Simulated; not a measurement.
# Cl2Sr2Se2Cu2, RPBE with spin-orbit coupling: a self-consistent calculation at fixed positions

Program: an electronic-structure code (development build), plane waves with its own PAW datasets. The cell is a known structure type with other elements put in, then strained and with its atoms displaced. It was generated, and needn't be a real material.

## Input

Lengths are in Å, energies in eV and positions fractional. Keys for the starting density, mixing and convergence are left out.

```yaml
crystal:
  lattice:
    - [4.229896, 0.00076, 0.002246]
    - [0.00076, 4.228576, 0.001899]
    - [0.004888, 0.004133, 9.204948]
  atoms:
    - { symbol: Cl, position: [0.257623, 0.756923, 0.501472] }
    - { symbol: Cl, position: [0.744512, 0.244903, 0.501302] }
    - { symbol: Sr, position: [0.257586, 0.249124, 0.156815] }
    - { symbol: Sr, position: [0.744588, 0.748233, 0.846135] }
    - { symbol: Se, position: [0.239933, 0.24754, 0.669516] }
    - { symbol: Se, position: [0.74855, 0.746833, 0.330165] }
    - { symbol: Cu, position: [0.250525, 0.737771, 0.999882] }
    - { symbol: Cu, position: [0.729116, 0.245033, 0.999289] }
kpoints:
  mp_grid: { grid: [4, 4, 2], shift: [0.0, 0.0, 0.0] }
magnetization:
  noncollinear: true
  spin_orbit: true
scf:
  occupations: { method: fermi_dirac, width: 0.078 }
hamiltonian:
  pseudopotentials: { kind: paw_fr }
  xc: rpbe
basis:
  ecutwfc: 420
```

## Result

- Free energy: -33476.0010 eV per cell, -4184.5001 eV per atom (its zero depends on the PAW datasets)
- Energy extrapolated to zero smearing: -33475.9449 eV per cell
- Valence electrons: 104
- k-points at the start of the run: 20
- Spin: spinor wavefunctions, with every site's spin moment under 0.01 μB

Electrons near each atom are the smooth valence density's integral over a sphere (radii in Å: Cl 1.28, Sr 1.40, Se 1.40, Cu 1.40). The spheres may overlap, only waves up to 11 Å⁻¹ are summed, and the values aren't ionic charges.

| Atom | Electrons |
|---|---|
| Cl 1 | 6.23 |
| Cl 2 | 6.23 |
| Sr 3 | 8.33 |
| Sr 4 | 8.35 |
| Se 5 | 14.86 |
| Se 6 | 14.86 |
| Cu 7 | 18.64 |
| Cu 8 | 18.65 |

Long-wave Fourier components of the smooth valence density, as its integral over the cell times exp(-iG·r), in electrons:

| h k l | d, Å | Re | Im |
|---|---|---|---|
| 0 0 1 | 9.205 | 19.2 | 0.10 |
| 0 0 2 | 4.603 | 24.8 | 0.06 |
| 1 0 0 | 4.230 | -2.44 | -0.10 |
| 0 1 0 | 4.229 | -0.47 | -0.04 |
| 1 0 1 | 3.845 | 9.53 | 0.81 |
| 0 1 1 | 3.844 | 11.0 | 0.38 |
| 1 0 -1 | 3.842 | -14.3 | -0.90 |
| 0 1 -1 | 3.841 | -13.1 | -0.24 |
| 1 0 2 | 3.116 | -30.3 | -0.63 |
| 0 1 2 | 3.115 | -27.9 | -0.31 |
| 1 0 -2 | 3.113 | 25.3 | 0.60 |
| 0 1 -2 | 3.112 | 27.2 | 0.49 |
| 0 0 3 | 3.068 | 34.8 | 0.76 |
| 1 1 0 | 2.991 | 5.02 | 2.15 |

This state isn't known to be the ground state.
